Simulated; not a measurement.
# NaRhRb2Se6, PBE +U: a self-consistent calculation at fixed positions

Program: an electronic-structure code (development build), plane waves with its own PAW datasets. The cell is a known structure type with other elements put in, at an estimated volume. It was generated, and needn't be a real material.

## Input

Lengths are in Å, energies in eV and positions fractional. Keys for the starting density, mixing and convergence are left out.

```yaml
crystal:
  lattice:
    - [0.0, 4.907876, 4.907876]
    - [4.907876, 0.0, 4.907876]
    - [4.907876, 4.907876, 0.0]
  atoms:
    - { symbol: Na, position: [0.5, 0.5, 0.5] }
    - { symbol: Rh, position: [0.0, 0.0, 0.0] }
    - { symbol: Rb, position: [0.25, 0.25, 0.25] }
    - { symbol: Rb, position: [0.75, 0.75, 0.75] }
    - { symbol: Se, position: [0.766, 0.234, 0.234] }
    - { symbol: Se, position: [0.234, 0.766, 0.234] }
    - { symbol: Se, position: [0.234, 0.766, 0.766] }
    - { symbol: Se, position: [0.766, 0.234, 0.766] }
    - { symbol: Se, position: [0.234, 0.234, 0.766] }
    - { symbol: Se, position: [0.766, 0.766, 0.234] }
kpoints:
  mp_grid: { grid: [3, 3, 3], shift: [0.0, 0.0, 0.0] }
magnetization:
  spin_polarized: true
  magnetic_field: -180.57
scf:
  occupations: { method: gaussian, width: 0.1134 }
hamiltonian:
  pseudopotentials: { kind: paw }
  xc: pbe
  hubbard: { projectors: atomic, sites: [{ species: Rh, l: d, u_eff: 0.59 }] }
basis:
  ecutwfc: 420
```

## Result

- Free energy: -47239.2536 eV per cell, -4723.9254 eV per atom (its zero depends on the PAW datasets)
- Energy extrapolated to zero smearing: -47239.2145 eV per cell
- Valence electrons: 140
- k-points at the start of the run: 4
- Spin: collinear
- Total spin moment of the cell: about -2.2 μB

Electrons near each atom are the smooth valence density's integral over a sphere (radii in Å: Na 1.40, Rh 1.40, Rb 1.40, Se 1.40). The spheres may overlap, only waves up to 11 Å⁻¹ are summed, and the values aren't ionic charges. The spin moments are the program's own, from other spheres that don't overlap.

| Atom | Electrons | Spin moment, μB |
|---|---|---|
| Na 1 | 8.73 | 0.00 |
| Rh 2 | 17.15 | -0.28 |
| Rb 3 | 7.49 | -0.01 |
| Rb 4 | 7.49 | -0.01 |
| Se 5 | 15.03 | -0.16 |
| Se 6 | 15.03 | -0.16 |
| Se 7 | 15.03 | -0.16 |
| Se 8 | 15.03 | -0.16 |
| Se 9 | 15.03 | -0.16 |
| Se 10 | 15.03 | -0.16 |

Eigenvalues of the Hubbard occupation matrices (spin up; spin down):

- Rh 2 4d: 0.80 0.80 0.92 0.92 0.92; 0.80 0.80 0.98 0.98 0.98

Long-wave Fourier components of the smooth valence density, as its integral over the cell times exp(-iG·r), in electrons:

| h k l | d, Å | Re | Im |
|---|---|---|---|
| 0 0 1 | 5.667 | 15.2 | 0.00 |
| 0 1 0 | 5.667 | 15.2 | 0.00 |
| 1 0 0 | 5.667 | 15.2 | 0.00 |
| 1 1 1 | 5.667 | 15.2 | 0.00 |
| 0 1 1 | 4.908 | 36.6 | 0.00 |
| 1 0 1 | 4.908 | 36.6 | 0.00 |
| 1 1 0 | 4.908 | 36.6 | 0.00 |
| 0 1 -1 | 3.470 | 5.90 | 0.00 |
| 1 0 -1 | 3.470 | 5.90 | 0.00 |
| 1 1 2 | 3.470 | 5.90 | 0.00 |
| 1 2 1 | 3.470 | 5.90 | 0.00 |
| 1 -1 0 | 3.470 | 5.90 | 0.00 |
| 2 1 1 | 3.470 | 5.90 | 0.00 |
| 0 1 2 | 2.960 | 1.96 | 0.00 |

This state isn't known to be the ground state.
